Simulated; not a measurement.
# K2Er2Se4, r2SCAN +U: a self-consistent calculation at fixed positions

Program: an electronic-structure code (development build), plane waves with its own PAW datasets. The cell is a known structure type with other elements put in, at an estimated volume. It was generated, and needn't be a real material.

## Input

Lengths are in Å, energies in eV and positions fractional. Keys for the starting density, mixing and convergence are left out.

```yaml
crystal:
  lattice:
    - [2.106802, 1.216364, 7.389315]
    - [-2.106802, 3.649091, 0.0]
    - [6.320406, -1.216364, -7.389315]
  atoms:
    - { symbol: K, position: [0.0, 0.0, 0.0] }
    - { symbol: K, position: [0.5, 0.0, 0.5] }
    - { symbol: Er, position: [0.0, 0.5, 0.5], spin: 3.0 }
    - { symbol: Er, position: [0.5, 0.5, 0.0], spin: -3.0 }
    - { symbol: Se, position: [0.4719, 0.76405, 0.76405] }
    - { symbol: Se, position: [0.9719, 0.76405, 0.26405] }
    - { symbol: Se, position: [0.0281, 0.23595, 0.73595] }
    - { symbol: Se, position: [0.5281, 0.23595, 0.23595] }
kpoints:
  mp_grid: { grid: [3, 5, 3], shift: [0.0, 0.0, 0.5] }
magnetization:
  spin_polarized: true
scf:
  occupations: { method: fermi_dirac }
hamiltonian:
  pseudopotentials: { kind: paw }
  xc: r2scan
  hubbard:
    projectors: atomic
    sites: [{ species: Er, l: f, u_eff: 7.24 }]
    double_counting: amf
basis:
  ecutwfc: 500
```

## Result

- Free energy: -49225.0460 eV per cell, -6153.1307 eV per atom (its zero depends on the PAW datasets)
- Energy extrapolated to zero smearing: -49225.0460 eV per cell
- Valence electrons: 126
- k-points at the start of the run: 23
- Spin: collinear
- Total spin moment of the cell: about 0.0 μB

Electrons near each atom are the smooth valence density's integral over a sphere (radii in Å: K 1.40, Er 1.40, Se 1.40). The spheres may overlap, only waves up to 11 Å⁻¹ are summed, and the values aren't ionic charges. The spin moments are the program's own, from other spheres that don't overlap.

| Atom | Electrons | Spin moment, μB |
|---|---|---|
| K 1 | 7.83 | 0.00 |
| K 2 | 7.83 | 0.00 |
| Er 3 | 19.67 | 1.01 |
| Er 4 | 19.67 | -1.01 |
| Se 5 | 15.19 | 0.00 |
| Se 6 | 15.19 | 0.00 |
| Se 7 | 15.19 | 0.00 |
| Se 8 | 15.19 | 0.00 |

Long-wave Fourier components of the smooth valence density, as its integral over the cell times exp(-iG·r), in electrons:

| h k l | d, Å | Re | Im |
|---|---|---|---|
| 1 0 -1 | 7.389 | -39.9 | 0.00 |
| 2 0 -2 | 3.695 | 1.32 | 0.00 |
| 0 1 0 | 3.601 | -15.7 | 0.00 |
| 0 1 -2 | 3.601 | -15.7 | 0.00 |
| 1 0 1 | 3.601 | -15.7 | 0.00 |
| 1 -1 1 | 3.466 | -4.67 | 0.00 |
| 1 1 -1 | 3.466 | -4.66 | 0.00 |
| 0 0 2 | 3.466 | -4.66 | 0.00 |
| 1 1 -3 | 3.048 | 80.7 | 0.00 |
| 1 -1 -1 | 3.048 | 80.7 | 0.00 |
| 2 0 0 | 3.048 | 80.7 | 0.00 |
| 3 0 -3 | 2.463 | 10.2 | 0.00 |
| 2 1 -4 | 2.392 | -37.7 | 0.00 |
| 2 -1 -2 | 2.392 | -37.7 | 0.00 |

This state isn't known to be the ground state. An open f shell has many self-consistent states, and a run often ends in a higher one.
